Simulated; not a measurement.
# Ca4Sc2, PBEsol: a self-consistent calculation at fixed positions

Program: an electronic-structure code (development build), plane waves with its own PAW datasets. The cell is a known structure type with other elements put in, then strained and with its atoms displaced. It was generated, and needn't be a real material.

## Input

Lengths are in Å, energies in eV and positions fractional. Keys for the starting density, mixing and convergence are left out.

```yaml
crystal:
  lattice:
    - [-0.004005, 4.1355, 4.175371]
    - [4.207426, -0.03251, 4.203876]
    - [4.205655, 4.162233, -0.030739]
  atoms:
    - { symbol: Ca, position: [0.592121, 0.647792, 0.63747] }
    - { symbol: Ca, position: [0.104441, 0.60518, 0.643772] }
    - { symbol: Ca, position: [0.61277, 0.606342, 0.149718] }
    - { symbol: Ca, position: [0.630521, 0.123807, 0.613469] }
    - { symbol: Sc, position: [0.019086, 0.971829, 0.990164] }
    - { symbol: Sc, position: [0.298998, 0.252813, 0.249444] }
kpoints:
  mp_grid: { grid: [4, 4, 4], shift: [0.0, 0.0, 0.5] }
magnetization:
  spin_polarized: false
scf:
  occupations: { method: fermi_dirac }
  lower_state_search: "off"
hamiltonian:
  pseudopotentials: { kind: paw }
  xc: pbesol
basis:
  ecutwfc: 420
```

## Result

- Free energy: -11392.5993 eV per cell, -1898.7666 eV per atom (its zero depends on the PAW datasets)
- Energy extrapolated to zero smearing: -11392.4133 eV per cell
- Valence electrons: 62
- k-points at the start of the run: 32
- Spin: not polarised

Electrons near each atom are the smooth valence density's integral over a sphere (radii in Å: Ca 1.40, Sc 1.40). The spheres may overlap, only waves up to 11 Å⁻¹ are summed, and the values aren't ionic charges.

| Atom | Electrons |
|---|---|
| Ca 1 | 8.80 |
| Ca 2 | 8.77 |
| Ca 3 | 8.79 |
| Ca 4 | 8.78 |
| Sc 5 | 9.40 |
| Sc 6 | 9.42 |

Long-wave Fourier components of the smooth valence density, as its integral over the cell times exp(-iG·r), in electrons:

| h k l | d, Å | Re | Im |
|---|---|---|---|
| 0 1 0 | 4.866 | -2.93 | 3.17 |
| 0 0 1 | 4.863 | -2.44 | 2.63 |
| 1 0 0 | 4.821 | -5.52 | 0.89 |
| 1 1 1 | 4.815 | 1.77 | -2.92 |
| 0 1 1 | 4.208 | -2.07 | 2.18 |
| 1 1 0 | 4.205 | 0.65 | 2.94 |
| 1 0 1 | 4.165 | 2.01 | 1.97 |
| 0 1 -1 | 2.980 | 12.4 | 0.45 |
| 1 0 -1 | 2.975 | 12.1 | -4.62 |
| 1 2 1 | 2.974 | 11.6 | 2.57 |
| 1 -1 0 | 2.962 | 11.5 | -1.68 |
| 1 1 2 | 2.958 | 12.0 | 1.04 |
| 2 1 1 | 2.938 | 11.4 | -5.35 |
| 1 1 -1 | 2.543 | 11.5 | -9.87 |

This state isn't known to be the ground state.
